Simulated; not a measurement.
# Cl4OsBr, PBE: a self-consistent calculation at fixed positions

Program: an electronic-structure code (development build), plane waves with its own PAW datasets. The cell is a crystal's, with a point defect. It was generated, and needn't be a real material.

## Input

Lengths are in Å, energies in eV and positions fractional. Keys for the starting density, mixing and convergence are left out.

```yaml
crystal:
  lattice:
    - [4.225151, 4.508202, -0.004074]
    - [4.28157, -4.56193, 0.065048]
    - [-0.027376, 0.029555, -3.727299]
  atoms:
    - { symbol: Cl, position: [0.178965, 0.816867, 0.50046] }
    - { symbol: Cl, position: [0.822709, 0.168619, 0.499966] }
    - { symbol: Os, position: [0.00126, 0.020218, 0.028548] }
    - { symbol: Cl, position: [0.254884, 0.281129, 0.016881] }
    - { symbol: Cl, position: [0.741544, 0.725046, 0.015865] }
    - { symbol: Br, position: [0.573176, 0.506077, 0.481446] }
kpoints:
  mp_grid: { grid: [3, 3, 5], shift: [0.0, 0.5, 0.0] }
magnetization:
  spin_polarized: false
scf:
  occupations: { method: fermi_dirac }
  lower_state_search: "off"
hamiltonian:
  pseudopotentials: { kind: paw }
  xc: pbe
total_charge: 1
basis:
  ecutwfc: 420
```

## Result

- Free energy: -18490.1648 eV per cell, -3081.6941 eV per atom (its zero depends on the PAW datasets)
- Energy extrapolated to zero smearing: -18490.0733 eV per cell
- Valence electrons: 50
- k-points at the start of the run: 23
- Spin: not polarised

Electrons near each atom are the smooth valence density's integral over a sphere (radii in Å: Cl 1.28, Os 1.40, Br 1.40). The spheres may overlap, only waves up to 11 Å⁻¹ are summed, and the values aren't ionic charges.

| Atom | Electrons |
|---|---|
| Cl 1 | 6.08 |
| Cl 2 | 6.22 |
| Os 3 | 14.69 |
| Cl 4 | 6.19 |
| Cl 5 | 6.15 |
| Br 6 | 5.84 |

Long-wave Fourier components of the smooth valence density, as its integral over the cell times exp(-iG·r), in electrons:

| h k l | d, Å | Re | Im |
|---|---|---|---|
| 0 1 0 | 6.242 | 11.2 | -1.22 |
| 1 0 0 | 6.166 | 13.3 | 2.22 |
| 1 -1 0 | 4.534 | 19.9 | 0.17 |
| 1 1 0 | 4.253 | 15.5 | -3.17 |
| 0 0 1 | 3.727 | 6.64 | -3.26 |
| 0 1 -1 | 3.230 | 8.01 | -0.26 |
| 1 0 1 | 3.189 | 8.60 | -2.71 |
| 1 0 -1 | 3.189 | 8.35 | -0.02 |
| 0 1 1 | 3.171 | 7.35 | -2.65 |
| 0 2 0 | 3.121 | 1.02 | -2.69 |
| 2 0 0 | 3.083 | -0.38 | -2.52 |
| 1 -1 1 | 2.901 | 16.6 | -0.37 |
| 1 -2 0 | 2.860 | -2.20 | 3.61 |
| 1 -1 -1 | 2.858 | 16.1 | 4.45 |

This state isn't known to be the ground state.
